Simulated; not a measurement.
# Os2P4, PBE0: a self-consistent calculation at fixed positions

Program: an electronic-structure code (development build), plane waves with its own PAW datasets. The cell is strained, with displaced atoms. It was generated, and needn't be a real material. It carries a charge of -1 e.

## Input

Lengths are in Å, energies in eV and positions fractional. Keys for the starting density, mixing and convergence are left out.

```yaml
crystal:
  lattice:
    - [4.919283, -0.047088, 0.00281]
    - [-0.054398, 5.760733, 0.001914]
    - [0.001605, 0.000946, 2.905493]
  atoms:
    - { symbol: Os, position: [0.026443, 0.006864, 0.028171], spin: 2.0 }
    - { symbol: Os, position: [0.529867, 0.489174, 0.509749], spin: -2.0 }
    - { symbol: P, position: [0.152654, 0.402304, 0.999938] }
    - { symbol: P, position: [0.816089, 0.63575, 0.991414] }
    - { symbol: P, position: [0.682183, 0.147418, 0.477366] }
    - { symbol: P, position: [0.298137, 0.898603, 0.505515] }
kpoints:
  mp_grid: { grid: [2, 2, 4], shift: [0, 0, 0] }
magnetization:
  spin_polarized: true
scf:
  occupations: { method: gaussian, width: 0.1963 }
hamiltonian:
  pseudopotentials: { kind: paw }
  xc: pbe0
total_charge: -1
basis:
  ecutwfc: 420
```

## Result

The hybrid ran on the mesh above. Its free energy and density were then corrected to a 4×3×6 mesh, by adding the change that a PBE run showed between the two meshes.

- Free energy: -25775.6679 eV per cell, -4295.9447 eV per atom (its zero depends on the PAW datasets)
- Valence electrons: 53
- k-points at the start of the run: 12
- Spin: collinear
- Total spin moment of the cell: about -0.1 μB

Electrons near each atom are the smooth valence density's integral over a sphere (radii in Å: Os 1.40, P 1.39). The spheres may overlap, only waves up to 11 Å⁻¹ are summed, and the values aren't ionic charges. The spin moments are the program's own, from other spheres that don't overlap.

| Atom | Electrons | Spin moment, μB |
|---|---|---|
| Os 1 | 16.11 | -0.01 |
| Os 2 | 15.92 | -0.03 |
| P 3 | 5.29 | -0.03 |
| P 4 | 5.80 | -0.02 |
| P 5 | 5.51 | 0.00 |
| P 6 | 5.95 | 0.00 |

Long-wave Fourier components of the smooth valence density, as the integral over the cell of the density times exp(-iG·r), in electrons:

| h k l | d, Å | Re | Im |
|---|---|---|---|
| 0 1 0 | 5.760 | -0.23 | -1.62 |
| 1 0 0 | 4.919 | 0.95 | 0.42 |
| 1 -1 0 | 3.776 | 18.2 | -5.02 |
| 1 1 0 | 3.706 | 18.8 | -3.73 |
| 0 0 1 | 2.905 | -0.14 | -1.13 |
| 0 2 0 | 2.880 | 17.7 | 0.42 |
| 0 1 1 | 2.595 | 11.6 | -1.31 |
| 0 1 -1 | 2.593 | 12.1 | 2.65 |
| 1 -2 0 | 2.506 | -3.09 | 0.45 |
| 1 0 1 | 2.503 | 16.2 | -4.17 |
| 1 0 -1 | 2.500 | 16.5 | -0.78 |
| 1 2 0 | 2.465 | 3.44 | -2.07 |
| 2 0 0 | 2.459 | 10.8 | -5.50 |
| 1 -1 1 | 2.303 | 1.85 | 0.57 |

This state isn't known to be the ground state. The atoms' spin moments are those before the correction to the finer mesh.
